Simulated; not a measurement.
# PtN3, B3LYP: a self-consistent calculation at fixed positions

Program: an electronic-structure code (development build), plane waves with its own PAW datasets. The system is an isolated atom, molecule or cluster in a periodic box.

## Input

Lengths are in Å, energies in eV and positions fractional. Keys for the starting density, mixing and convergence are left out.

```yaml
crystal:
  lattice:
    - [12.385778, 0.0, 0.0]
    - [0.0, 12.597151, 0.0]
    - [0.0, 0.0, 12.867337]
  atoms:
    - { symbol: Pt, position: [0.477967076, 0.532075725, 0.519522081] }
    - { symbol: "N", position: [0.576141362, 0.583253479, 0.592004257] }
    - { symbol: "N", position: [0.441584244, 0.577369544, 0.407995743] }
    - { symbol: "N", position: [0.423858638, 0.416746521, 0.565997675] }
kpoints:
  mp_grid: { grid: [1, 1, 1], shift: [0, 0, 0] }
magnetization:
  spin_polarized: true
scf:
  occupations: { method: fermi_dirac }
hamiltonian:
  pseudopotentials: { kind: paw }
  xc: b3lyp
basis:
  ecutwfc: 420
```

## Result

- Free energy: -13681.9378 eV per cell, -3420.4845 eV per atom (its zero depends on the PAW datasets)
- Energy extrapolated to zero smearing: -13681.9378 eV per cell
- Valence electrons: 33
- k-points at the start of the run: 1
- Spin: collinear
- Total spin moment of the cell: about 1.0 μB

Electrons near each atom are the smooth valence density's integral over a sphere (radii in Å: Pt 1.40, N 1.02). The spheres may overlap, only waves up to 11 Å⁻¹ are summed, and the values aren't ionic charges. The spin moments are the program's own, from other spheres that don't overlap.

| Atom | Electrons | Spin moment, μB |
|---|---|---|
| Pt 1 | 18.91 | -0.04 |
| N 2 | 4.90 | 0.16 |
| N 3 | 5.09 | 0.04 |
| N 4 | 4.75 | 0.57 |

Long-wave Fourier components of the smooth valence density, as its integral over the cell times exp(-iG·r), in electrons:

| h k l | d, Å | Re | Im |
|---|---|---|---|
| 0 0 1 | 12.867 | -29.8 | 4.08 |
| 0 1 0 | 12.597 | -29.7 | 5.78 |
| 1 0 0 | 12.386 | -30.3 | -4.12 |
| 0 1 1 | 9.002 | 27.5 | -8.62 |
| 0 1 -1 | 9.002 | 26.5 | -1.41 |
| 1 0 1 | 8.924 | 26.5 | 0.29 |
| 1 0 -1 | 8.924 | 28.6 | 7.46 |
| 1 1 0 | 8.832 | 26.4 | -1.66 |
| 1 -1 0 | 8.832 | 28.4 | 9.17 |
| 1 1 1 | 7.282 | -23.8 | 2.94 |
| 1 1 -1 | 7.282 | -24.5 | -0.55 |
| 1 -1 1 | 7.282 | -24.5 | -3.62 |
| 1 -1 -1 | 7.282 | -27.1 | -12.9 |
| 0 0 2 | 6.434 | 21.9 | -7.18 |

This state isn't known to be the ground state.
